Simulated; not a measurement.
# GeBaPO8, a composed functional: a self-consistent calculation at fixed positions

Program: an electronic-structure code (development build), plane waves with its own PAW datasets. The cell is a crystal's, with a point defect. It was generated, and needn't be a real material.

## Input

Lengths are in Å, energies in eV and positions fractional. Keys for the starting density, mixing and convergence are left out.

```yaml
crystal:
  lattice:
    - [3.971514, 2.599616, 0.074901]
    - [3.932755, -2.538778, -0.014398]
    - [0.602579, -0.130131, -7.553202]
  atoms:
    - { symbol: Ge, position: [0.98077, 0.003838, 0.008313] }
    - { symbol: Ba, position: [0.993779, 0.991549, 0.503812] }
    - { symbol: P, position: [0.672688, 0.61272, 0.180595] }
    - { symbol: O, position: [0.199745, 0.247803, 0.943888] }
    - { symbol: O, position: [0.791102, 0.728903, 0.038254] }
    - { symbol: O, position: [0.315221, 0.31273, 0.604902] }
    - { symbol: O, position: [0.703958, 0.685788, 0.378601] }
    - { symbol: O, position: [0.737634, 0.241934, 0.820573] }
    - { symbol: O, position: [0.777871, 0.276359, 0.165622] }
    - { symbol: O, position: [0.257861, 0.802739, 0.181612] }
    - { symbol: O, position: [0.248765, 0.738337, 0.824908] }
kpoints:
  mp_grid: { grid: [4, 4, 3], shift: [0.0, 0.5, 0.0] }
magnetization:
  spin_polarized: false
scf:
  occupations: { method: fermi_dirac }
  lower_state_search: "off"
hamiltonian:
  pseudopotentials: { kind: paw }
  xc: { exchange: rpbe, correlation: pbe }
total_charge: 2
basis:
  ecutwfc: 420
```

## Result

- Free energy: -15569.9870 eV per cell, -1415.4534 eV per atom (its zero depends on the PAW datasets)
- Energy extrapolated to zero smearing: -15569.7518 eV per cell
- Valence electrons: 75
- k-points at the start of the run: 24
- Spin: not polarised

Electrons near each atom are the smooth valence density's integral over a sphere (radii in Å: Ge 1.40, Ba 1.40, P 1.39, O 0.95). The spheres may overlap, only waves up to 11 Å⁻¹ are summed, and the values aren't ionic charges.

| Atom | Electrons |
|---|---|
| Ge 1 | 14.82 |
| Ba 2 | 7.28 |
| P 3 | 9.80 |
| O 4 | 5.22 |
| O 5 | 6.10 |
| O 6 | 5.08 |
| O 7 | 5.67 |
| O 8 | 5.27 |
| O 9 | 6.05 |
| O 10 | 5.65 |
| O 11 | 5.20 |

Long-wave Fourier components of the smooth valence density, as its integral over the cell times exp(-iG·r), in electrons:

| h k l | d, Å | Re | Im |
|---|---|---|---|
| 0 0 1 | 7.554 | 18.9 | -3.91 |
| 1 0 0 | 4.339 | 15.1 | 4.53 |
| 0 1 0 | 4.268 | 10.7 | 1.75 |
| 1 1 0 | 3.942 | 17.5 | -4.11 |
| 0 1 1 | 3.830 | 17.6 | 0.83 |
| 1 0 1 | 3.779 | 20.8 | 2.33 |
| 0 0 2 | 3.777 | 11.8 | -2.40 |
| 1 0 -1 | 3.746 | 0.28 | 2.96 |
| 0 1 -1 | 3.612 | -2.37 | -0.45 |
| 1 1 1 | 3.603 | 0.95 | -2.15 |
| 1 1 -1 | 3.395 | 19.0 | -3.06 |
| 0 1 2 | 2.930 | 8.64 | -1.69 |
| 1 0 2 | 2.863 | 12.5 | 0.29 |
| 1 0 -2 | 2.834 | 15.6 | 1.59 |

This state isn't known to be the ground state.
